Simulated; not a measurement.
# Na5ReO6, PBE: a self-consistent calculation at fixed positions

Program: an electronic-structure code (development build), plane waves with its own PAW datasets. The cell is strained, with displaced atoms. It was generated, and needn't be a real material.

## Input

Lengths are in Å, energies in eV and positions fractional. Keys for the starting density, mixing and convergence are left out.

```yaml
crystal:
  lattice:
    - [2.820755, 4.362969, 0.003517]
    - [2.809627, -4.35572, 0.001108]
    - [1.985914, 0.001118, -5.236379]
  atoms:
    - { symbol: Na, position: [0.655152, 0.32893, 0.013672] }
    - { symbol: Na, position: [0.338679, 0.675105, 0.997753] }
    - { symbol: Na, position: [0.821814, 0.175074, 0.492973] }
    - { symbol: Na, position: [0.170669, 0.825566, 0.497284] }
    - { symbol: Na, position: [0.506569, 0.493343, 0.502601] }
    - { symbol: Re, position: [0.999051, 0.006191, 0.997122] }
    - { symbol: O, position: [0.648427, 0.923801, 0.221977] }
    - { symbol: O, position: [0.071896, 0.349338, 0.790637] }
    - { symbol: O, position: [0.345461, 0.066074, 0.785249] }
    - { symbol: O, position: [0.927802, 0.651761, 0.214631] }
    - { symbol: O, position: [0.802271, 0.802249, 0.793204] }
    - { symbol: O, position: [0.201019, 0.199761, 0.200318] }
kpoints:
  mp_grid: { grid: [4, 4, 4], shift: [0.0, 0.5, 0.5] }
magnetization:
  spin_polarized: false
scf:
  occupations: { method: fermi_dirac }
  lower_state_search: "off"
hamiltonian:
  pseudopotentials: { kind: paw }
  xc: pbe
basis:
  ecutwfc: 420
```

## Result

- Free energy: -21708.9535 eV per cell, -1809.0795 eV per atom (its zero depends on the PAW datasets)
- Energy extrapolated to zero smearing: -21708.9535 eV per cell
- Valence electrons: 96
- k-points at the start of the run: 32
- Spin: not polarised

Electrons near each atom are the smooth valence density's integral over a sphere (radii in Å: Na 1.40, Re 1.40, O 0.95). The spheres may overlap, only waves up to 11 Å⁻¹ are summed, and the values aren't ionic charges.

| Atom | Electrons |
|---|---|
| Na 1 | 8.81 |
| Na 2 | 8.83 |
| Na 3 | 8.58 |
| Na 4 | 8.60 |
| Na 5 | 8.66 |
| Re 6 | 15.71 |
| O 7 | 5.83 |
| O 8 | 5.86 |
| O 9 | 5.84 |
| O 10 | 5.83 |
| O 11 | 5.80 |
| O 12 | 5.81 |

Long-wave Fourier components of the smooth valence density, as the integral over the cell of the density times exp(-iG·r), in electrons:

| h k l | d, Å | Re | Im |
|---|---|---|---|
| 0 0 1 | 5.238 | 11.9 | -0.78 |
| 1 0 0 | 4.513 | 8.74 | 0.25 |
| 0 1 0 | 4.503 | 9.99 | -0.30 |
| 1 -1 0 | 4.359 | 9.02 | -0.68 |
| 1 0 1 | 4.085 | 8.74 | -0.67 |
| 0 1 1 | 4.079 | 7.63 | -0.02 |
| 1 -1 -1 | 3.352 | 5.57 | 0.24 |
| 1 -1 1 | 3.350 | 4.74 | 1.60 |
| 1 0 -1 | 2.999 | -0.72 | -1.29 |
| 0 1 -1 | 2.995 | 1.37 | -0.52 |
| 1 1 1 | 2.780 | -1.34 | -1.04 |
| 1 0 2 | 2.639 | -4.25 | 1.30 |
| 0 1 2 | 2.637 | -5.07 | 0.45 |
| 1 1 0 | 2.633 | 17.1 | -0.11 |

This state isn't known to be the ground state.
